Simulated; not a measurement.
# TiO3EuMgK2H4, PBE: a self-consistent calculation at fixed positions

Program: an electronic-structure code (development build), plane waves with its own PAW datasets. The cell is a stack of two films. It was generated, and needn't be a real material.

## Input

Lengths are in Å, energies in eV and positions fractional. Keys for the starting density, mixing and convergence are left out.

```yaml
crystal:
  lattice:
    - [4.072283, 0.00698, 0.031138]
    - [0.00698, 4.035275, 0.012193]
    - [0.09013, 0.035294, 11.84363]
  atoms:
    - { symbol: Ti, position: [0.923565, 0.668871, 0.248838] }
    - { symbol: O, position: [0.435708, 0.684266, 0.24788] }
    - { symbol: O, position: [0.933591, 0.168485, 0.245974] }
    - { symbol: O, position: [0.92446, 0.681018, 0.080706] }
    - { symbol: Eu, position: [0.429267, 0.171989, 0.07748] }
    - { symbol: Mg, position: [0.947792, 0.745976, 0.871029] }
    - { symbol: K, position: [0.947909, 0.766867, 0.441186] }
    - { symbol: K, position: [0.458905, 0.269038, 0.690429] }
    - { symbol: H, position: [0.944641, 0.749414, 0.692649] }
    - { symbol: H, position: [0.448412, 0.248747, 0.440303] }
    - { symbol: H, position: [0.446458, 0.762955, 0.872779] }
    - { symbol: H, position: [0.945926, 0.266517, 0.866678] }
kpoints:
  mp_grid: { grid: [5, 5, 2], shift: [0.0, 0.5, 0.0] }
magnetization:
  spin_polarized: false
scf:
  occupations: { method: fermi_dirac }
  lower_state_search: "off"
hamiltonian:
  pseudopotentials: { kind: paw }
  xc: pbe
basis:
  ecutwfc: 420
```

## Result

- Free energy: -18030.0759 eV per cell, -1502.5063 eV per atom (its zero depends on the PAW datasets)
- Energy extrapolated to zero smearing: -18029.6400 eV per cell
- Valence electrons: 79
- k-points at the start of the run: 26
- Spin: not polarised

Electrons near each atom are the smooth valence density's integral over a sphere (radii in Å: Ti 1.40, O 0.95, Eu 1.40, Mg 1.40, K 1.40, H 0.66). The spheres may overlap, only waves up to 11 Å⁻¹ are summed, and the values aren't ionic charges.

| Atom | Electrons |
|---|---|
| Ti 1 | 11.49 |
| O 2 | 5.61 |
| O 3 | 5.63 |
| O 4 | 5.57 |
| Eu 5 | 14.59 |
| Mg 6 | 8.88 |
| K 7 | 7.93 |
| K 8 | 7.84 |
| H 9 | 0.62 |
| H 10 | 0.58 |
| H 11 | 0.64 |
| H 12 | 0.65 |

Long-wave Fourier components of the smooth valence density, as its integral over the cell times exp(-iG·r), in electrons:

| h k l | d, Å | Re | Im |
|---|---|---|---|
| 0 0 1 | 11.842 | 15.4 | -19.9 |
| 0 0 2 | 5.921 | -11.2 | -6.33 |
| 1 0 0 | 4.072 | 8.78 | 4.28 |
| 0 1 0 | 4.035 | -0.62 | 9.80 |
| 0 0 3 | 3.947 | -3.43 | -1.27 |
| 1 0 1 | 3.869 | 0.01 | -7.41 |
| 1 0 -1 | 3.833 | -5.29 | 4.15 |
| 0 1 1 | 3.826 | 8.42 | -1.25 |
| 0 1 -1 | 3.813 | -3.56 | -3.32 |
| 1 0 2 | 3.379 | -9.82 | 13.8 |
| 0 1 2 | 3.344 | -11.6 | -5.21 |
| 1 0 -2 | 3.332 | 2.03 | -20.2 |
| 0 1 -2 | 3.325 | 23.4 | -1.76 |
| 0 0 4 | 2.961 | 3.17 | -1.45 |

This state isn't known to be the ground state.
